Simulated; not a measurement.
# IrF6Ba, PBE with spin-orbit coupling: a self-consistent calculation at fixed positions

Program: an electronic-structure code (development build), plane waves with its own PAW datasets. The cell is strained, with displaced atoms. It was generated, and needn't be a real material.

## Input

Lengths are in Å, energies in eV and positions fractional. Keys for the starting density, mixing and convergence are left out.

```yaml
crystal:
  lattice:
    - [3.675396, 1.852755, 2.350548]
    - [-3.858945, 2.067606, 2.4412]
    - [0.094292, -4.144554, 2.593076]
  atoms:
    - { symbol: Ir, position: [0.984595, 0.018146, 0.005782], spin: 1, spin_axis: [0.01928, -0.84759, 0.5303] }
    - { symbol: F, position: [0.233186, 0.328112, 0.941557] }
    - { symbol: F, position: [0.930767, 0.228927, 0.331358] }
    - { symbol: F, position: [0.316805, 0.944128, 0.24077] }
    - { symbol: F, position: [0.757286, 0.678718, 0.080966] }
    - { symbol: F, position: [0.06767, 0.788474, 0.690624] }
    - { symbol: F, position: [0.661212, 0.07751, 0.759744] }
    - { symbol: Ba, position: [0.500233, 0.501437, 0.500111] }
kpoints:
  mp_grid: { grid: [4, 4, 4], shift: [0.0, 0.0, 0.5] }
magnetization:
  noncollinear: true
  spin_orbit: true
scf:
  occupations: { method: fermi_dirac, width: 0.0119 }
hamiltonian:
  pseudopotentials: { kind: paw_fr }
  xc: pbe
basis:
  ecutwfc: 420
```

## Result

- Free energy: -22774.4703 eV per cell, -2846.8088 eV per atom (its zero depends on the PAW datasets)
- Energy extrapolated to zero smearing: -22774.4703 eV per cell
- Valence electrons: 69
- k-points at the start of the run: 64
- Spin: spinor wavefunctions
- Total spin moment of the cell: about (-0.1, -0.1, 0.0) μB

Electrons near each atom are the smooth valence density's integral over a sphere (radii in Å: Ir 1.40, F 0.96, Ba 1.40). The spheres may overlap, only waves up to 11 Å⁻¹ are summed, and the values aren't ionic charges. The spin moments are the program's own, under a smooth weight round each atom that overlaps its neighbours', so an atom can show some of a neighbour's spin and they needn't add up to the total.

| Atom | Electrons | Spin moment (x, y, z), μB |
|---|---|---|
| Ir 1 | 16.77 | -0.05, -0.03, -0.01 |
| F 2 | 6.81 | 0.02, 0.00, 0.00 |
| F 3 | 6.77 | -0.01, -0.03, 0.03 |
| F 4 | 6.69 | -0.03, 0.01, -0.02 |
| F 5 | 6.76 | 0.01, 0.00, 0.00 |
| F 6 | 6.74 | 0.00, -0.03, 0.02 |
| F 7 | 6.70 | -0.04, 0.01, -0.03 |
| Ba 8 | 7.31 | 0.00, 0.00, 0.00 |

Long-wave Fourier components of the smooth valence density, as its integral over the cell times exp(-iG·r), in electrons:

| h k l | d, Å | Re | Im |
|---|---|---|---|
| 0 1 0 | 4.882 | 15.3 | -2.22 |
| 0 0 1 | 4.848 | 13.9 | -0.92 |
| 1 0 0 | 4.636 | 13.5 | 0.94 |
| 1 -1 0 | 3.761 | 14.0 | 1.48 |
| 0 1 -1 | 3.665 | 12.0 | -0.96 |
| 1 0 -1 | 3.485 | 12.1 | 1.08 |
| 0 1 1 | 3.252 | 8.18 | -0.56 |
| 1 0 1 | 3.231 | 9.35 | -0.28 |
| 1 1 0 | 3.068 | 8.90 | -0.61 |
| 1 -1 1 | 3.016 | 15.7 | 0.47 |
| 1 -1 -1 | 2.929 | 14.3 | 3.39 |
| 1 1 -1 | 2.752 | 14.4 | -0.25 |
| 1 1 1 | 2.457 | -23.0 | 1.34 |
| 0 2 0 | 2.441 | 1.58 | -1.47 |

This state isn't known to be the ground state.
